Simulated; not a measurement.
# P4Cu2Y2, a composed functional: a self-consistent calculation at fixed positions

Program: an electronic-structure code (development build), plane waves with its own PAW datasets. The cell is strained, with displaced atoms. It was generated, and needn't be a real material.

## Input

Lengths are in Å, energies in eV and positions fractional. Keys for the starting density, mixing and convergence are left out.

```yaml
crystal:
  lattice:
    - [2.580415, 2.701609, -0.019981]
    - [2.601956, -2.722919, 0.001528]
    - [0.033816, 0.038994, -9.774638]
  atoms:
    - { symbol: P, position: [0.276912, 0.297647, 0.005696] }
    - { symbol: P, position: [0.800287, 0.731809, 0.011554] }
    - { symbol: Cu, position: [0.229493, 0.289972, 0.504924] }
    - { symbol: Cu, position: [0.780097, 0.759188, 0.490476] }
    - { symbol: "Y", position: [0.251991, 0.775592, 0.775036] }
    - { symbol: "Y", position: [0.733056, 0.273247, 0.223015] }
    - { symbol: P, position: [0.346305, 0.734566, 0.337522] }
    - { symbol: P, position: [0.752424, 0.292781, 0.661975] }
kpoints:
  mp_grid: { grid: [3, 3, 1], shift: [0, 0, 0] }
magnetization:
  spin_polarized: false
scf:
  occupations: { method: fermi_dirac, width: 0.0168 }
hamiltonian:
  pseudopotentials: { kind: paw }
  xc:
    exchange: pbe
    correlation: pbe
    exx: { coeff: 0.483, omega: 0.326 }
basis:
  ecutwfc: 420
```

## Result

The hybrid ran on the mesh above. Its free energy and density were then corrected to a 5×5×2 mesh, by adding the change that a PBE run showed between the two meshes.

- Free energy: -23987.1213 eV per cell, -2998.3902 eV per atom (its zero depends on the PAW datasets)
- Valence electrons: 80
- k-points at the start of the run: 5
- Spin: not polarised

Electrons near each atom are the smooth valence density's integral over a sphere (radii in Å: P 1.39, Cu 1.40, Y 1.40). The spheres may overlap, only waves up to 11 Å⁻¹ are summed, and the values aren't ionic charges.

| Atom | Electrons |
|---|---|
| P 1 | 4.54 |
| P 2 | 4.53 |
| Cu 3 | 18.83 |
| Cu 4 | 18.88 |
| Y 5 | 8.84 |
| Y 6 | 9.01 |
| P 7 | 4.87 |
| P 8 | 4.74 |

Long-wave Fourier components of the smooth valence density, as its integral over the cell times exp(-iG·r), in electrons:

| h k l | d, Å | Re | Im |
|---|---|---|---|
| 0 0 1 | 9.774 | -29.3 | -1.03 |
| 0 0 2 | 4.887 | 22.4 | 0.05 |
| 0 1 0 | 3.762 | -5.05 | 0.60 |
| 1 0 0 | 3.732 | 3.12 | 0.26 |
| 0 1 -1 | 3.512 | 8.84 | -1.87 |
| 0 1 1 | 3.511 | -3.86 | 0.90 |
| 1 0 1 | 3.499 | 5.71 | 1.65 |
| 1 0 -1 | 3.474 | -13.7 | -1.76 |
| 0 0 3 | 3.258 | -27.3 | -2.02 |
| 0 1 -2 | 2.982 | 5.65 | -0.82 |
| 1 0 2 | 2.981 | 9.66 | -1.00 |
| 0 1 2 | 2.981 | -12.2 | 1.53 |
| 1 0 -2 | 2.951 | 2.25 | 0.22 |
| 1 -1 0 | 2.712 | 18.1 | 1.69 |

This state isn't known to be the ground state.
